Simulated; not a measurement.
# Pd2Sc2N4, PBE +U: a self-consistent calculation at fixed positions

Program: an electronic-structure code (development build), plane waves with its own PAW datasets. The cell is a known structure type with other elements put in, then strained and with its atoms displaced. It was generated, and needn't be a real material.

## Input

Lengths are in Å, energies in eV and positions fractional. Keys for the starting density, mixing and convergence are left out.

```yaml
crystal:
  lattice:
    - [1.6241, 2.813435, -0.000372]
    - [-1.624032, 2.813396, -0.000525]
    - [0.000543, -0.001836, 11.524806]
  atoms:
    - { symbol: Pd, position: [0.359471, 0.330314, 0.249473] }
    - { symbol: Pd, position: [0.67993, 0.658013, 0.738343] }
    - { symbol: Sc, position: [0.988383, 0.030866, 0.990772] }
    - { symbol: Sc, position: [0.005568, 0.034143, 0.500491] }
    - { symbol: "N", position: [0.358421, 0.334258, 0.096024] }
    - { symbol: "N", position: [0.634094, 0.700805, 0.586319] }
    - { symbol: "N", position: [0.332211, 0.332395, 0.407233] }
    - { symbol: "N", position: [0.664806, 0.669338, 0.915241] }
kpoints:
  mp_grid: { grid: [6, 6, 2], shift: [0.0, 0.0, 0.5] }
magnetization:
  spin_polarized: true
scf:
  occupations: { method: fermi_dirac }
hamiltonian:
  pseudopotentials: { kind: paw }
  xc: pbe
  hubbard:
    projectors: all-electron-ortho-atomic
    sites: [{ species: Pd, l: d, u_eff: 2.34 }]
    double_counting: amf
basis:
  ecutwfc: 420
```

## Result

- Free energy: -19754.0313 eV per cell, -2469.2539 eV per atom (its zero depends on the PAW datasets)
- Energy extrapolated to zero smearing: -19753.9219 eV per cell
- Valence electrons: 78
- k-points at the start of the run: 36
- Spin: collinear, with every site's spin moment under 0.01 μB

Electrons near each atom are the smooth valence density's integral over a sphere (radii in Å: Pd 1.40, Sc 1.40, N 1.02). The spheres may overlap, only waves up to 11 Å⁻¹ are summed, and the values aren't ionic charges.

| Atom | Electrons |
|---|---|
| Pd 1 | 17.88 |
| Pd 2 | 17.61 |
| Sc 3 | 10.25 |
| Sc 4 | 10.27 |
| N 5 | 4.95 |
| N 6 | 5.09 |
| N 7 | 4.97 |
| N 8 | 4.92 |

Long-wave Fourier components of the smooth valence density, as its integral over the cell times exp(-iG·r), in electrons:

| h k l | d, Å | Re | Im |
|---|---|---|---|
| 0 0 1 | 11.525 | -1.25 | 0.15 |
| 0 0 2 | 5.762 | -5.25 | -1.45 |
| 0 0 3 | 3.842 | 2.57 | 1.92 |
| 0 0 4 | 2.881 | 25.8 | 5.06 |
| 1 1 0 | 2.813 | -4.11 | -1.21 |
| 1 0 0 | 2.813 | -7.08 | 1.60 |
| 0 1 0 | 2.813 | -5.32 | -2.48 |
| 1 1 -1 | 2.733 | -23.9 | 2.98 |
| 0 1 -1 | 2.733 | 24.0 | -0.84 |
| 1 1 1 | 2.733 | 25.8 | 0.15 |
| 1 0 -1 | 2.733 | 23.6 | -2.10 |
| 1 0 1 | 2.733 | -22.9 | 3.17 |
| 0 1 1 | 2.733 | -24.2 | -0.53 |
| 1 1 -2 | 2.529 | 17.9 | -4.25 |

This state isn't known to be the ground state.
